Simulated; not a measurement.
# Cd2Se4O10, r2SCAN: a self-consistent calculation at fixed positions

Program: an electronic-structure code (development build), plane waves with its own PAW datasets. The cell is a known structure type with other elements put in, at an estimated volume, with no exact symmetry. It was generated, and needn't be a real material.

## Input

Lengths are in Å, energies in eV and positions fractional. Keys for the starting density, mixing and convergence are left out.

```yaml
crystal:
  lattice:
    - [3.79245395, 5.67246694, -0.18116765]
    - [4.3110681, -6.04011022, -0.37927315]
    - [3.34907126, -0.22713007, -5.720895]
  atoms:
    - { symbol: Cd, position: [0.61171, 0.437732, 0.745688] }
    - { symbol: Cd, position: [0.408262, 0.596028, 0.25268] }
    - { symbol: Se, position: [0.291172, 0.004782, 0.399065] }
    - { symbol: Se, position: [0.996374, 0.722741, 0.097546] }
    - { symbol: Se, position: [0.720243, 0.987863, 0.610885] }
    - { symbol: Se, position: [0.017221, 0.300746, 0.861295] }
    - { symbol: O, position: [0.476317, 0.926685, 0.257592] }
    - { symbol: O, position: [0.076559, 0.529856, 0.23128] }
    - { symbol: O, position: [0.525737, 0.104695, 0.711021] }
    - { symbol: O, position: [0.923745, 0.484076, 0.749539] }
    - { symbol: O, position: [0.433401, 0.295092, 0.182953] }
    - { symbol: O, position: [0.745113, 0.602384, 0.312989] }
    - { symbol: O, position: [0.599561, 0.720853, 0.839946] }
    - { symbol: O, position: [0.255394, 0.394319, 0.675735] }
    - { symbol: O, position: [0.063399, 0.897159, 0.260921] }
    - { symbol: O, position: [0.898654, 0.079607, 0.74864] }
kpoints:
  mp_grid: { grid: [3, 3, 4], shift: [0.5, 0.5, 0.0] }
magnetization:
  spin_polarized: false
scf:
  occupations: { method: fermi_dirac }
  lower_state_search: "off"
hamiltonian:
  pseudopotentials: { kind: paw }
  xc: r2scan
basis:
  ecutwfc: 500
```

## Result

- Free energy: -44119.2714 eV per cell, -2757.4545 eV per atom (its zero depends on the PAW datasets)
- Energy extrapolated to zero smearing: -44119.2713 eV per cell
- Valence electrons: 164
- k-points at the start of the run: 19
- Spin: not polarised

Electrons near each atom are the smooth valence density's integral over a sphere (radii in Å: Cd 1.40, Se 1.40, O 0.95). The spheres may overlap, only waves up to 11 Å⁻¹ are summed, and the values aren't ionic charges.

| Atom | Electrons |
|---|---|
| Cd 1 | 18.54 |
| Cd 2 | 18.51 |
| Se 3 | 15.61 |
| Se 4 | 16.56 |
| Se 5 | 15.88 |
| Se 6 | 17.13 |
| O 7 | 5.66 |
| O 8 | 5.70 |
| O 9 | 5.53 |
| O 10 | 5.77 |
| O 11 | 5.64 |
| O 12 | 5.93 |
| O 13 | 5.74 |
| O 14 | 6.13 |
| O 15 | 5.56 |
| O 16 | 5.68 |

Long-wave Fourier components of the smooth valence density, as its integral over the cell times exp(-iG·r), in electrons:

| h k l | d, Å | Re | Im |
|---|---|---|---|
| 0 1 0 | 5.971 | -13.3 | 4.67 |
| 1 -1 0 | 5.837 | 4.04 | -1.02 |
| 0 1 1 | 5.770 | 18.1 | 1.29 |
| 1 0 0 | 5.664 | -8.02 | 3.06 |
| 0 0 1 | 5.475 | -3.06 | 2.46 |
| 1 0 1 | 5.369 | -20.0 | 4.87 |
| 1 -1 -1 | 4.043 | 19.3 | -2.04 |
| 1 1 1 | 4.041 | 6.91 | -1.84 |
| 1 -1 1 | 3.945 | -17.0 | 0.65 |
| 0 2 1 | 3.475 | -61.4 | 4.99 |
| 1 -2 0 | 3.458 | -22.5 | -1.73 |
| 1 -2 -1 | 3.449 | 25.1 | 2.92 |
| 1 1 0 | 3.350 | 1.39 | -0.60 |
| 0 1 -1 | 3.283 | -56.0 | 5.23 |

This state isn't known to be the ground state.
